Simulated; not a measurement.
# Mn4Y2, r2SCAN0: a self-consistent calculation at fixed positions

Program: an electronic-structure code (development build), plane waves with its own PAW datasets. The cell is a known structure type with other elements put in, at an estimated volume. It was generated, and needn't be a real material.

## Input

Lengths are in Å, energies in eV and positions fractional. Keys for the starting density, mixing and convergence are left out.

```yaml
crystal:
  lattice:
    - [0.0, 3.825519, 3.825519]
    - [3.825519, 0.0, 3.825519]
    - [3.825519, 3.825519, 0.0]
  atoms:
    - { symbol: Mn, position: [0.625, 0.625, 0.625], spin: 4.5 }
    - { symbol: Mn, position: [0.125, 0.625, 0.625], spin: -4.5 }
    - { symbol: Mn, position: [0.625, 0.625, 0.125], spin: 4.5 }
    - { symbol: Mn, position: [0.625, 0.125, 0.625], spin: -4.5 }
    - { symbol: "Y", position: [0.0, 0.0, 0.0], spin: 0.0 }
    - { symbol: "Y", position: [0.25, 0.25, 0.25], spin: 0.0 }
kpoints:
  mp_grid: { grid: [4, 4, 4], shift: [0, 0, 0] }
magnetization:
  spin_polarized: true
scf:
  occupations: { method: fermi_dirac, width: 0.0228 }
hamiltonian:
  pseudopotentials: { kind: paw }
  xc: r2scan0
basis:
  ecutwfc: 500
```

## Result

- Free energy: -23328.8222 eV per cell, -3888.1370 eV per atom (its zero depends on the PAW datasets)
- Energy extrapolated to zero smearing: -23328.8222 eV per cell
- Valence electrons: 82
- k-points at the start of the run: 18
- Spin: collinear
- Total spin moment of the cell: about -0.2 μB

Electrons near each atom are the smooth valence density's integral over a sphere (radii in Å: Mn 1.40, Y 1.40). The spheres may overlap, only waves up to 11 Å⁻¹ are summed, and the values aren't ionic charges. The spin moments are the program's own, from other spheres that don't overlap.

| Atom | Electrons | Spin moment, μB |
|---|---|---|
| Mn 1 | 14.29 | 4.23 |
| Mn 2 | 14.29 | -4.26 |
| Mn 3 | 14.29 | 4.23 |
| Mn 4 | 14.29 | -4.26 |
| Y 5 | 8.95 | -0.02 |
| Y 6 | 8.95 | -0.02 |

Long-wave Fourier components of the smooth valence density, as its integral over the cell times exp(-iG·r), in electrons:

| h k l | d, Å | Re | Im |
|---|---|---|---|
| 0 0 1 | 4.417 | -10.1 | 10.1 |
| 0 1 0 | 4.417 | -10.1 | 10.1 |
| 1 0 0 | 4.417 | -10.1 | 10.1 |
| 1 1 1 | 4.417 | -10.1 | -10.1 |
| 0 1 -1 | 2.705 | 9.17 | 0.00 |
| 1 0 -1 | 2.705 | 9.17 | 0.00 |
| 1 1 2 | 2.705 | 9.11 | 0.00 |
| 1 -1 0 | 2.705 | 9.09 | 0.00 |
| 1 2 1 | 2.705 | 9.17 | 0.00 |
| 2 1 1 | 2.705 | 9.17 | 0.00 |
| 0 1 2 | 2.307 | 15.7 | 15.7 |
| 0 2 1 | 2.307 | 15.7 | 15.7 |
| 1 0 2 | 2.307 | 15.7 | 15.7 |
| 1 -1 1 | 2.307 | 15.7 | -15.7 |

This state isn't known to be the ground state.
